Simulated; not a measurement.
# Gd2Ir4, r2SCAN +U: a self-consistent calculation at fixed positions

Program: an electronic-structure code (development build), plane waves with its own PAW datasets. The cell is strained, with displaced atoms. It was generated, and needn't be a real material.

## Input

Lengths are in Å, energies in eV and positions fractional. Keys for the starting density, mixing and convergence are left out.

```yaml
crystal:
  lattice:
    - [0.239465, 3.80665, 3.769874]
    - [3.837645, 0.184315, 3.825024]
    - [3.79931, 3.823465, 0.22265]
  atoms:
    - { symbol: Gd, position: [0.037282, 0.942694, 0.025089], spin: 7.0 }
    - { symbol: Gd, position: [0.290441, 0.241979, 0.268727], spin: 7.0 }
    - { symbol: Ir, position: [0.636907, 0.575223, 0.643078], spin: 1.0 }
    - { symbol: Ir, position: [0.125854, 0.601414, 0.681722], spin: 1.0 }
    - { symbol: Ir, position: [0.592783, 0.640759, 0.115026], spin: 1.0 }
    - { symbol: Ir, position: [0.632685, 0.129314, 0.637265], spin: 1.0 }
kpoints:
  mp_grid: { grid: [4, 4, 4], shift: [0.5, 0.0, 0.0] }
magnetization:
  spin_polarized: true
scf:
  occupations: { method: fermi_dirac }
hamiltonian:
  pseudopotentials: { kind: paw }
  xc: r2scan
  hubbard:
    projectors: all-electron-ortho-atomic
    sites: [{ species: Gd, l: f, u_eff: 5.9 }]
basis:
  ecutwfc: 500
```

## Result

- Free energy: -66490.2232 eV per cell, -11081.7039 eV per atom (its zero depends on the PAW datasets)
- Energy extrapolated to zero smearing: -66490.1626 eV per cell
- Valence electrons: 104
- k-points at the start of the run: 32
- Spin: collinear
- Total spin moment of the cell: about 14.1 μB

Electrons near each atom are the smooth valence density's integral over a sphere (radii in Å: Gd 1.40, Ir 1.40). The spheres may overlap, only waves up to 11 Å⁻¹ are summed, and the values aren't ionic charges. The spin moments are the program's own, from other spheres that don't overlap.

| Atom | Electrons | Spin moment, μB |
|---|---|---|
| Gd 1 | 15.99 | 7.08 |
| Gd 2 | 15.97 | 7.12 |
| Ir 3 | 16.38 | -0.13 |
| Ir 4 | 16.43 | -0.13 |
| Ir 5 | 16.47 | -0.13 |
| Ir 6 | 16.44 | -0.14 |

Long-wave Fourier components of the smooth valence density, as its integral over the cell times exp(-iG·r), in electrons:

| h k l | d, Å | Re | Im |
|---|---|---|---|
| 1 1 1 | 4.524 | -3.46 | -2.89 |
| 0 1 0 | 4.237 | -8.07 | 5.60 |
| 0 0 1 | 4.175 | -0.57 | 7.77 |
| 1 0 0 | 4.151 | -9.13 | 1.30 |
| 1 0 1 | 3.716 | -2.74 | -1.16 |
| 0 1 1 | 3.687 | 1.33 | 3.68 |
| 1 1 0 | 3.676 | 3.41 | 4.21 |
| 1 2 1 | 2.704 | 18.8 | -1.67 |
| 1 1 2 | 2.688 | 16.1 | -14.7 |
| 2 1 1 | 2.670 | 16.0 | -4.59 |
| 0 1 -1 | 2.560 | 14.7 | 14.3 |
| 1 -1 0 | 2.552 | 14.7 | -6.85 |
| 1 0 -1 | 2.513 | 17.7 | -5.28 |
| 1 2 2 | 2.314 | 18.2 | -13.2 |

This state isn't known to be the ground state.
